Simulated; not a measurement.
# SrBr, a composed functional: a self-consistent calculation at fixed positions

Program: an electronic-structure code (development build), plane waves with its own PAW datasets. The cell is a known structure type with other elements put in, at an estimated volume. It was generated, and needn't be a real material.

## Input

Lengths are in Å, energies in eV and positions fractional. Keys for the starting density, mixing and convergence are left out.

```yaml
crystal:
  lattice:
    - [0.0, 3.155799, 3.155799]
    - [3.155799, 0.0, 3.155799]
    - [3.155799, 3.155799, 0.0]
  atoms:
    - { symbol: Sr, position: [0.0, 0.0, 0.0] }
    - { symbol: Br, position: [0.5, 0.5, 0.5] }
kpoints:
  mp_grid: { grid: [5, 5, 5], shift: [0.0, 0.0, 0.0] }
magnetization:
  spin_polarized: false
scf:
  occupations: { method: fermi_dirac }
  lower_state_search: "off"
hamiltonian:
  pseudopotentials: { kind: paw }
  xc: { exchange: r2scan, correlation: pbesol }
basis:
  ecutwfc: 500
```

## Result

- Free energy: -6364.0215 eV per cell, -3182.0108 eV per atom (its zero depends on the PAW datasets)
- Energy extrapolated to zero smearing: -6363.9996 eV per cell
- Valence electrons: 17
- k-points at the start of the run: 10
- Spin: not polarised

Electrons near each atom are the smooth valence density's integral over a sphere (radii in Å: Sr 1.40, Br 1.40). The spheres may overlap, only waves up to 11 Å⁻¹ are summed, and the values aren't ionic charges.

| Atom | Electrons |
|---|---|
| Sr 1 | 8.06 |
| Br 2 | 6.18 |

Long-wave Fourier components of the smooth valence density, as its integral over the cell times exp(-iG·r), in electrons:

| h k l | d, Å | Re | Im |
|---|---|---|---|
| 0 0 1 | 3.644 | 1.78 | 0.00 |
| 0 1 0 | 3.644 | 1.78 | 0.00 |
| 1 0 0 | 3.644 | 1.78 | 0.00 |
| 1 1 1 | 3.644 | 1.78 | 0.00 |
| 0 1 1 | 3.156 | 7.99 | 0.00 |
| 1 0 1 | 3.156 | 7.99 | 0.00 |
| 1 1 0 | 3.156 | 7.99 | 0.00 |
| 0 1 -1 | 2.232 | 4.25 | 0.00 |
| 1 0 -1 | 2.232 | 4.25 | 0.00 |
| 1 1 2 | 2.232 | 4.25 | 0.00 |
| 1 2 1 | 2.232 | 4.25 | 0.00 |
| 1 -1 0 | 2.232 | 4.25 | 0.00 |
| 2 1 1 | 2.232 | 4.25 | 0.00 |
| 0 1 2 | 1.903 | 1.52 | 0.00 |

This state isn't known to be the ground state.
